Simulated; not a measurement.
# CsN2Cu3, revPBE0: a self-consistent calculation at fixed positions

Program: an electronic-structure code (development build), plane waves with its own PAW datasets. The cell is a known structure type with other elements put in, at an estimated volume. It was generated, and needn't be a real material.

## Input

Lengths are in Å, energies in eV and positions fractional. Keys for the starting density, mixing and convergence are left out.

```yaml
crystal:
  lattice:
    - [2.66048997, 4.60810051, 0.0]
    - [-2.66048997, 4.60810051, 0.0]
    - [0.0, 0.0, 5.51557566]
  atoms:
    - { symbol: Cs, position: [0.0, 0.0, 0.5] }
    - { symbol: "N", position: [0.3333, 0.3334, 0.19] }
    - { symbol: "N", position: [0.6667, 0.6666, 0.81] }
    - { symbol: Cu, position: [0.5, 0.0, 0.0], spin: 1.0 }
    - { symbol: Cu, position: [0.5, 0.5, 0.0], spin: 1.0 }
    - { symbol: Cu, position: [0.0, 0.5, 0.0], spin: 1.0 }
kpoints:
  mp_grid: { grid: [4, 4, 3], shift: [0, 0, 0] }
magnetization:
  spin_polarized: true
scf:
  occupations: { method: fermi_dirac }
hamiltonian:
  pseudopotentials: { kind: paw }
  xc: revpbe0
basis:
  ecutwfc: 420
```

## Result

- Free energy: -26327.2955 eV per cell, -4387.8826 eV per atom (its zero depends on the PAW datasets)
- Energy extrapolated to zero smearing: -26327.2941 eV per cell
- Valence electrons: 76
- k-points at the start of the run: 17
- Spin: collinear
- Total spin moment of the cell: about 2.0 μB

Electrons near each atom are the smooth valence density's integral over a sphere (radii in Å: Cs 1.40, N 1.02, Cu 1.40). The spheres may overlap, only waves up to 11 Å⁻¹ are summed, and the values aren't ionic charges. The spin moments are the program's own, from other spheres that don't overlap.

| Atom | Electrons | Spin moment, μB |
|---|---|---|
| Cs 1 | 6.71 | 0.00 |
| N 2 | 4.83 | 0.47 |
| N 3 | 4.83 | 0.47 |
| Cu 4 | 19.08 | 0.36 |
| Cu 5 | 19.08 | 0.36 |
| Cu 6 | 19.11 | 0.15 |

Long-wave Fourier components of the smooth valence density, as its integral over the cell times exp(-iG·r), in electrons:

| h k l | d, Å | Re | Im |
|---|---|---|---|
| 0 0 1 | 5.516 | 49.1 | 0.00 |
| 0 1 0 | 4.608 | -15.7 | 0.00 |
| 1 0 0 | 4.608 | -15.6 | 0.00 |
| 1 1 0 | 4.608 | -15.7 | 0.00 |
| 0 1 1 | 3.536 | -27.2 | 0.00 |
| 0 1 -1 | 3.536 | -14.7 | 0.00 |
| 1 0 1 | 3.536 | -27.1 | 0.00 |
| 1 0 -1 | 3.536 | -14.6 | 0.00 |
| 1 1 1 | 3.536 | -14.7 | 0.00 |
| 1 1 -1 | 3.536 | -27.2 | 0.00 |
| 0 0 2 | 2.758 | 39.7 | 0.00 |
| 1 -1 0 | 2.660 | -5.54 | 0.00 |
| 1 2 0 | 2.660 | -5.38 | 0.00 |
| 2 1 0 | 2.660 | -5.54 | 0.00 |

This state isn't known to be the ground state.
